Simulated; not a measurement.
# Zn2Br4Cl, PBE: a self-consistent calculation at fixed positions

Program: an electronic-structure code (development build), plane waves with its own PAW datasets. The cell is a crystal's, with a point defect. It was generated, and needn't be a real material.

## Input

Lengths are in Å, energies in eV and positions fractional. Keys for the starting density, mixing and convergence are left out.

```yaml
crystal:
  lattice:
    - [6.238673, 3.581901, 0.016918]
    - [-2.082373, 3.586778, -0.011185]
    - [2.101938, 1.186321, 6.603455]
  atoms:
    - { symbol: Zn, position: [0.002273, 0.00061, 0.983367] }
    - { symbol: Zn, position: [0.484154, 0.50432, 0.994957] }
    - { symbol: Br, position: [0.248695, 0.530165, 0.735731] }
    - { symbol: Br, position: [0.72569, 0.017082, 0.798443] }
    - { symbol: Br, position: [0.274626, 0.018913, 0.238328] }
    - { symbol: Br, position: [0.749081, 0.491304, 0.242569] }
    - { symbol: Cl, position: [0.978337, 0.379611, 0.535713] }
kpoints:
  mp_grid: { grid: [3, 4, 3], shift: [0.0, 0.0, 0.0] }
magnetization:
  spin_polarized: false
scf:
  occupations: { method: fermi_dirac }
  lower_state_search: "off"
hamiltonian:
  pseudopotentials: { kind: paw }
  xc: pbe
basis:
  ecutwfc: 420
```

## Result

- Free energy: -18852.3196 eV per cell, -2693.1885 eV per atom (its zero depends on the PAW datasets)
- Energy extrapolated to zero smearing: -18852.2475 eV per cell
- Valence electrons: 59
- k-points at the start of the run: 19
- Spin: not polarised

Electrons near each atom are the smooth valence density's integral over a sphere (radii in Å: Zn 1.40, Br 1.40, Cl 1.28). The spheres may overlap, only waves up to 11 Å⁻¹ are summed, and the values aren't ionic charges.

| Atom | Electrons |
|---|---|
| Zn 1 | 10.67 |
| Zn 2 | 10.81 |
| Br 3 | 5.94 |
| Br 4 | 6.00 |
| Br 5 | 5.95 |
| Br 6 | 5.95 |
| Cl 7 | 6.11 |

Long-wave Fourier components of the smooth valence density, as its integral over the cell times exp(-iG·r), in electrons:

| h k l | d, Å | Re | Im |
|---|---|---|---|
| 1 0 0 | 6.751 | 4.31 | -0.38 |
| 0 0 1 | 6.598 | 17.5 | 2.46 |
| 1 0 1 | 5.832 | -5.70 | 2.18 |
| 0 1 0 | 4.147 | -3.62 | -3.47 |
| 1 0 -1 | 4.068 | -5.27 | -2.06 |
| 2 0 1 | 3.542 | 14.5 | 2.50 |
| 1 -1 0 | 3.538 | 12.5 | 3.26 |
| 1 1 0 | 3.530 | 15.0 | -2.79 |
| 0 1 -1 | 3.520 | 4.73 | 2.96 |
| 0 1 1 | 3.503 | 4.04 | 2.63 |
| 1 0 2 | 3.475 | 2.07 | -0.62 |
| 1 -1 1 | 3.391 | 6.52 | -1.71 |
| 2 0 0 | 3.375 | 8.01 | 2.55 |
| 1 1 1 | 3.369 | 7.27 | 5.67 |

This state isn't known to be the ground state.
